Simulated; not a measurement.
# Ba2F4As2YPd3B, r2SCAN: a self-consistent calculation at fixed positions

Program: an electronic-structure code (development build), plane waves with its own PAW datasets. The cell is a stack of two films. It was generated, and needn't be a real material.

## Input

Lengths are in Å, energies in eV and positions fractional. Keys for the starting density, mixing and convergence are left out.

```yaml
crystal:
  lattice:
    - [4.033904, -0.001237, 0.010501]
    - [-0.001237, 4.118036, -0.102835]
    - [0.035802, -0.350622, 14.040604]
  atoms:
    - { symbol: Ba, position: [0.235596, 0.657095, 0.274049] }
    - { symbol: Ba, position: [0.720709, 0.137075, 0.490448] }
    - { symbol: F, position: [0.253792, 0.133123, 0.047206] }
    - { symbol: F, position: [0.767919, 0.648435, 0.055404] }
    - { symbol: As, position: [0.709073, 0.174655, 0.141295] }
    - { symbol: As, position: [0.218966, 0.646963, 0.627896] }
    - { symbol: F, position: [0.211381, 0.164699, 0.387583] }
    - { symbol: F, position: [0.729873, 0.643373, 0.385592] }
    - { symbol: "Y", position: [0.721425, 0.732134, 0.751132] }
    - { symbol: Pd, position: [0.285427, 0.700457, 0.905343] }
    - { symbol: Pd, position: [0.257922, 0.209128, 0.749063] }
    - { symbol: Pd, position: [0.755609, 0.195569, 0.898156] }
    - { symbol: B, position: [0.237617, 0.216682, 0.9015] }
kpoints:
  mp_grid: { grid: [5, 5, 2], shift: [0.0, 0.0, 0.0] }
magnetization:
  spin_polarized: false
scf:
  occupations: { method: gaussian, width: 0.0101 }
  lower_state_search: "off"
hamiltonian:
  pseudopotentials: { kind: paw }
  xc: r2scan
basis:
  ecutwfc: 500
```

## Result

- Free energy: -49877.5699 eV per cell, -3836.7361 eV per atom (its zero depends on the PAW datasets)
- Energy extrapolated to zero smearing: -49877.5698 eV per cell
- Valence electrons: 146
- k-points at the start of the run: 26
- Spin: not polarised

Electrons near each atom are the smooth valence density's integral over a sphere (radii in Å: Ba 1.40, F 0.96, As 1.40, Y 1.40, Pd 1.40, B 1.15). The spheres may overlap, only waves up to 11 Å⁻¹ are summed, and the values aren't ionic charges.

| Atom | Electrons |
|---|---|
| Ba 1 | 7.40 |
| Ba 2 | 7.42 |
| F 3 | 6.62 |
| F 4 | 6.59 |
| As 5 | 13.63 |
| As 6 | 14.33 |
| F 7 | 6.77 |
| F 8 | 6.77 |
| Y 9 | 9.10 |
| Pd 10 | 17.51 |
| Pd 11 | 17.54 |
| Pd 12 | 17.63 |
| B 13 | 3.26 |

Long-wave Fourier components of the smooth valence density, as its integral over the cell times exp(-iG·r), in electrons:

| h k l | d, Å | Re | Im |
|---|---|---|---|
| 0 0 1 | 14.027 | 22.0 | 26.1 |
| 0 0 2 | 7.014 | -4.36 | 14.7 |
| 0 0 3 | 4.676 | 0.26 | -6.23 |
| 0 1 0 | 4.114 | 1.95 | -8.90 |
| 1 0 0 | 4.034 | -4.29 | -9.04 |
| 0 1 -1 | 4.002 | 9.58 | -7.27 |
| 0 1 1 | 3.896 | 4.06 | -12.7 |
| 1 0 1 | 3.882 | 15.6 | 8.81 |
| 1 0 -1 | 3.872 | -24.7 | 9.51 |
| 0 1 -2 | 3.629 | 1.01 | -0.12 |
| 0 0 4 | 3.507 | -23.8 | 12.9 |
| 1 0 2 | 3.505 | 1.91 | 10.4 |
| 1 0 -2 | 3.489 | -0.33 | 12.8 |
| 0 1 2 | 3.474 | 3.32 | 3.48 |

This state isn't known to be the ground state.
